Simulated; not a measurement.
# Zn16Au16, r2SCAN: a self-consistent calculation at fixed positions

Program: an electronic-structure code (development build), plane waves with its own PAW datasets. The cell is a slab in vacuum. It was generated, and needn't be a real material.

## Input

Lengths are in Å, energies in eV and positions fractional. Keys for the starting density, mixing and convergence are left out.

```yaml
crystal:
  lattice:
    - [3.295601, 0.0, 0.0]
    - [0.194001, 3.20017, 0.0]
    - [0.0, 0.0, 59.083409]
  atoms:
    - { symbol: Zn, position: [0.576576, 0.330816, 0.047085] }
    - { symbol: Zn, position: [0.67009, 0.440065, 0.093426] }
    - { symbol: Zn, position: [0.523821, 0.515773, 0.143025] }
    - { symbol: Zn, position: [0.65153, 0.308824, 0.200096] }
    - { symbol: Zn, position: [0.557456, 0.225974, 0.249862] }
    - { symbol: Zn, position: [0.735954, 0.288112, 0.312658] }
    - { symbol: Zn, position: [0.906116, 0.382539, 0.367106] }
    - { symbol: Zn, position: [0.723466, 0.223772, 0.418699] }
    - { symbol: Zn, position: [0.867853, 0.317948, 0.467459] }
    - { symbol: Zn, position: [0.861263, 0.153909, 0.524075] }
    - { symbol: Zn, position: [0.849538, 0.220808, 0.575802] }
    - { symbol: Zn, position: [0.917076, 0.219621, 0.629598] }
    - { symbol: Zn, position: [0.992595, 0.076847, 0.675245] }
    - { symbol: Zn, position: [0.094147, 0.019976, 0.7398] }
    - { symbol: Zn, position: [0.981828, 0.164488, 0.788963] }
    - { symbol: Zn, position: [0.151653, 0.034215, 0.847476] }
    - { symbol: Au, position: [0.017714, 0.012186, 0.015084] }
    - { symbol: Au, position: [0.969481, 0.858037, 0.069509] }
    - { symbol: Au, position: [0.118397, 0.796749, 0.122519] }
    - { symbol: Au, position: [0.118896, 0.945658, 0.178065] }
    - { symbol: Au, position: [0.038208, 0.809328, 0.230825] }
    - { symbol: Au, position: [0.306866, 0.811878, 0.287446] }
    - { symbol: Au, position: [0.220133, 0.838163, 0.339834] }
    - { symbol: Au, position: [0.275801, 0.642929, 0.389139] }
    - { symbol: Au, position: [0.314988, 0.795463, 0.43997] }
    - { symbol: Au, position: [0.382383, 0.643798, 0.501959] }
    - { symbol: Au, position: [0.417618, 0.558094, 0.546307] }
    - { symbol: Au, position: [0.42168, 0.613774, 0.602715] }
    - { symbol: Au, position: [0.545313, 0.728843, 0.658218] }
    - { symbol: Au, position: [0.538694, 0.646468, 0.710882] }
    - { symbol: Au, position: [0.567349, 0.521689, 0.768771] }
    - { symbol: Au, position: [0.604908, 0.502114, 0.819887] }
kpoints:
  mp_grid: { grid: [6, 6, 1], shift: [0.5, 0.5, 0.0] }
magnetization:
  spin_polarized: false
scf:
  occupations: { method: gaussian, width: 0.2475 }
  lower_state_search: "off"
hamiltonian:
  pseudopotentials: { kind: paw }
  xc: r2scan
basis:
  ecutwfc: 500
```

## Result

- Free energy: -263819.8267 eV per cell, -8244.3696 eV per atom (its zero depends on the PAW datasets)
- Energy extrapolated to zero smearing: -263819.7184 eV per cell
- Valence electrons: 496
- k-points at the start of the run: 18
- Spin: not polarised

Electrons near each atom are the smooth valence density's integral over a sphere (radii in Å: Zn 1.40, Au 1.40). The spheres may overlap, only waves up to 11 Å⁻¹ are summed, and the values aren't ionic charges.

| Atom | Electrons |
|---|---|
| Zn 1 | 11.42 |
| Zn 2 | 11.67 |
| Zn 3 | 12.17 |
| Zn 4 | 11.48 |
| Zn 5 | 11.48 |
| Zn 6 | 11.28 |
| Zn 7 | 12.36 |
| Zn 8 | 11.50 |
| Zn 9 | 11.09 |
| Zn 10 | 11.66 |
| Zn 11 | 11.34 |
| Zn 12 | 11.31 |
| Zn 13 | 11.86 |
| Zn 14 | 11.16 |
| Zn 15 | 11.90 |
| Zn 16 | 10.96 |
| Au 17 | 17.69 |
| Au 18 | 18.18 |
| Au 19 | 18.32 |
| Au 20 | 17.95 |
| Au 21 | 18.03 |
| Au 22 | 17.82 |
| Au 23 | 17.96 |
| Au 24 | 18.29 |
| Au 25 | 18.02 |
| Au 26 | 17.96 |
| Au 27 | 18.08 |
| Au 28 | 17.94 |
| Au 29 | 18.22 |
| Au 30 | 17.78 |
| Au 31 | 18.14 |
| Au 32 | 17.87 |

Long-wave Fourier components of the smooth valence density, as its integral over the cell times exp(-iG·r), in electrons:

| h k l | d, Å | Re | Im |
|---|---|---|---|
| 0 0 1 | 59.083 | -72.8 | -36.2 |
| 0 0 2 | 29.542 | -39.5 | -55.9 |
| 0 0 3 | 19.695 | -13.6 | -60.7 |
| 0 0 4 | 14.771 | 3.22 | -46.8 |
| 0 0 5 | 11.817 | 22.2 | -19.4 |
| 0 0 6 | 9.847 | 10.9 | -10.9 |
| 0 0 7 | 8.441 | -13.3 | 10.9 |
| 0 0 8 | 7.385 | -9.01 | -12.5 |
| 0 0 9 | 6.565 | 5.30 | 3.96 |
| 0 0 10 | 5.908 | -5.65 | -24.1 |
| 0 0 11 | 5.371 | -3.80 | -7.71 |
| 0 0 12 | 4.924 | 8.79 | -16.8 |
| 0 0 13 | 4.545 | 14.1 | 18.5 |
| 0 0 14 | 4.220 | 5.77 | -16.0 |

This state isn't known to be the ground state.
